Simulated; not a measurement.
# Hg2Cl8PdCs2, a composed functional: a self-consistent calculation at fixed positions

Program: an electronic-structure code (development build), plane waves with its own PAW datasets. The cell is a known structure type with other elements put in, at an estimated volume. It was generated, and needn't be a real material.

## Input

Lengths are in Å, energies in eV and positions fractional. Keys for the starting density, mixing and convergence are left out.

```yaml
crystal:
  lattice:
    - [5.84346157, 3.48048506, 0.0]
    - [5.84346157, -3.48048506, 0.0]
    - [3.42702617, 0.0, -9.43616685]
  atoms:
    - { symbol: Hg, position: [0.1336, 0.1336, 0.6018] }
    - { symbol: Hg, position: [0.8664, 0.8664, 0.3982] }
    - { symbol: Cl, position: [0.9191, 0.9191, 0.691] }
    - { symbol: Cl, position: [0.0809, 0.0809, 0.309] }
    - { symbol: Cl, position: [0.8981, 0.3693, 0.865] }
    - { symbol: Cl, position: [0.6307, 0.1019, 0.135] }
    - { symbol: Cl, position: [0.1019, 0.6307, 0.135] }
    - { symbol: Cl, position: [0.3693, 0.8981, 0.865] }
    - { symbol: Pd, position: [0.0, 0.0, 0.0] }
    - { symbol: Cs, position: [0.3732, 0.3732, 0.8335] }
    - { symbol: Cs, position: [0.6268, 0.6268, 0.1665] }
    - { symbol: Cl, position: [0.3472, 0.3472, 0.499] }
    - { symbol: Cl, position: [0.6528, 0.6528, 0.501] }
kpoints:
  mp_grid: { grid: [3, 3, 2], shift: [0.5, 0.5, 0.0] }
magnetization:
  spin_polarized: false
scf:
  occupations: { method: gaussian, width: 0.1082 }
  lower_state_search: "off"
hamiltonian:
  pseudopotentials: { kind: paw }
  xc:
    exchange: { pbe: { weight: 1.0, kappa: 0.459, mu: 0.2497 } }
    correlation: lda
basis:
  ecutwfc: 420
```

## Result

- Free energy: -55189.6649 eV per cell, -4245.3588 eV per atom (its zero depends on the PAW datasets)
- Energy extrapolated to zero smearing: -55189.6649 eV per cell
- Valence electrons: 132
- k-points at the start of the run: 8
- Spin: not polarised

Electrons near each atom are the smooth valence density's integral over a sphere (radii in Å: Hg 1.40, Cl 1.28, Pd 1.40, Cs 1.40). The spheres may overlap, only waves up to 11 Å⁻¹ are summed, and the values aren't ionic charges.

| Atom | Electrons |
|---|---|
| Hg 1 | 18.51 |
| Hg 2 | 18.51 |
| Cl 3 | 6.20 |
| Cl 4 | 6.20 |
| Cl 5 | 6.24 |
| Cl 6 | 6.24 |
| Cl 7 | 6.24 |
| Cl 8 | 6.24 |
| Pd 9 | 17.30 |
| Cs 10 | 6.70 |
| Cs 11 | 6.70 |
| Cl 12 | 6.20 |
| Cl 13 | 6.20 |

Long-wave Fourier components of the smooth valence density, as its integral over the cell times exp(-iG·r), in electrons:

| h k l | d, Å | Re | Im |
|---|---|---|---|
| 0 0 1 | 9.436 | -5.72 | 0.00 |
| 0 1 0 | 5.880 | 34.8 | 0.00 |
| 1 0 0 | 5.880 | 34.8 | 0.00 |
| 1 1 1 | 5.661 | 36.2 | 0.00 |
| 1 1 0 | 5.492 | 11.2 | 0.00 |
| 0 1 1 | 5.458 | 15.5 | 0.00 |
| 1 0 1 | 5.458 | 15.5 | 0.00 |
| 0 0 2 | 4.718 | 18.7 | 0.00 |
| 0 1 -1 | 4.625 | -20.0 | 0.00 |
| 1 0 -1 | 4.625 | -20.0 | 0.00 |
| 1 1 2 | 4.397 | -6.47 | 0.00 |
| 1 1 -1 | 4.168 | 0.10 | 0.00 |
| 0 1 2 | 4.060 | 0.13 | 0.00 |
| 1 0 2 | 4.060 | 0.13 | 0.00 |

This state isn't known to be the ground state.
